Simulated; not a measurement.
# LaO2, r2SCAN: a self-consistent calculation at fixed positions

Program: an electronic-structure code (development build), plane waves with its own PAW datasets. The cell is a known structure type with other elements put in, then strained and with its atoms displaced. It was generated, and needn't be a real material.

## Input

Lengths are in Å, energies in eV and positions fractional. Keys for the starting density, mixing and convergence are left out.

```yaml
crystal:
  lattice:
    - [3.695762, -0.008553, 0.012325]
    - [-1.855288, 3.216114, -0.009446]
    - [0.012657, -0.003893, 3.807821]
  atoms:
    - { symbol: La, position: [0.066569, 0.960991, 0.037998] }
    - { symbol: O, position: [0.667053, 0.343122, 0.556958] }
    - { symbol: O, position: [0.358355, 0.664621, 0.479795] }
kpoints:
  mp_grid: { grid: [6, 6, 5], shift: [0.5, 0.5, 0.0] }
magnetization:
  spin_polarized: false
scf:
  occupations: { method: fermi_dirac }
  lower_state_search: "off"
hamiltonian:
  pseudopotentials: { kind: paw }
  xc: r2scan
basis:
  ecutwfc: 500
```

## Result

- Free energy: -7401.7328 eV per cell, -2467.2443 eV per atom (its zero depends on the PAW datasets)
- Energy extrapolated to zero smearing: -7401.7075 eV per cell
- Valence electrons: 23
- k-points at the start of the run: 90
- Spin: not polarised

Electrons near each atom are the smooth valence density's integral over a sphere (radii in Å: La 1.40, O 0.95). The spheres may overlap, only waves up to 11 Å⁻¹ are summed, and the values aren't ionic charges.

| Atom | Electrons |
|---|---|
| La 1 | 8.09 |
| O 2 | 5.49 |
| O 3 | 5.50 |

Long-wave Fourier components of the smooth valence density, as its integral over the cell times exp(-iG·r), in electrons:

| h k l | d, Å | Re | Im |
|---|---|---|---|
| 0 0 1 | 3.808 | -4.49 | -0.18 |
| 0 1 0 | 3.212 | -0.64 | 1.22 |
| 1 -1 0 | 3.210 | -0.25 | -2.57 |
| 1 0 0 | 3.197 | -1.21 | -1.40 |
| 1 -1 1 | 2.462 | 6.32 | -2.92 |
| 0 1 -1 | 2.458 | 4.72 | 1.46 |
| 1 0 1 | 2.454 | 4.71 | -2.14 |
| 0 1 1 | 2.453 | 8.12 | -0.75 |
| 1 -1 -1 | 2.446 | 3.68 | -1.03 |
| 1 0 -1 | 2.443 | 8.28 | -0.27 |
| 0 0 2 | 1.904 | 5.56 | -1.59 |
| 1 -2 0 | 1.856 | 5.95 | -0.93 |
| 1 1 0 | 1.849 | 6.14 | -0.71 |
| 2 -1 0 | 1.848 | 5.65 | -1.54 |

This state isn't known to be the ground state.
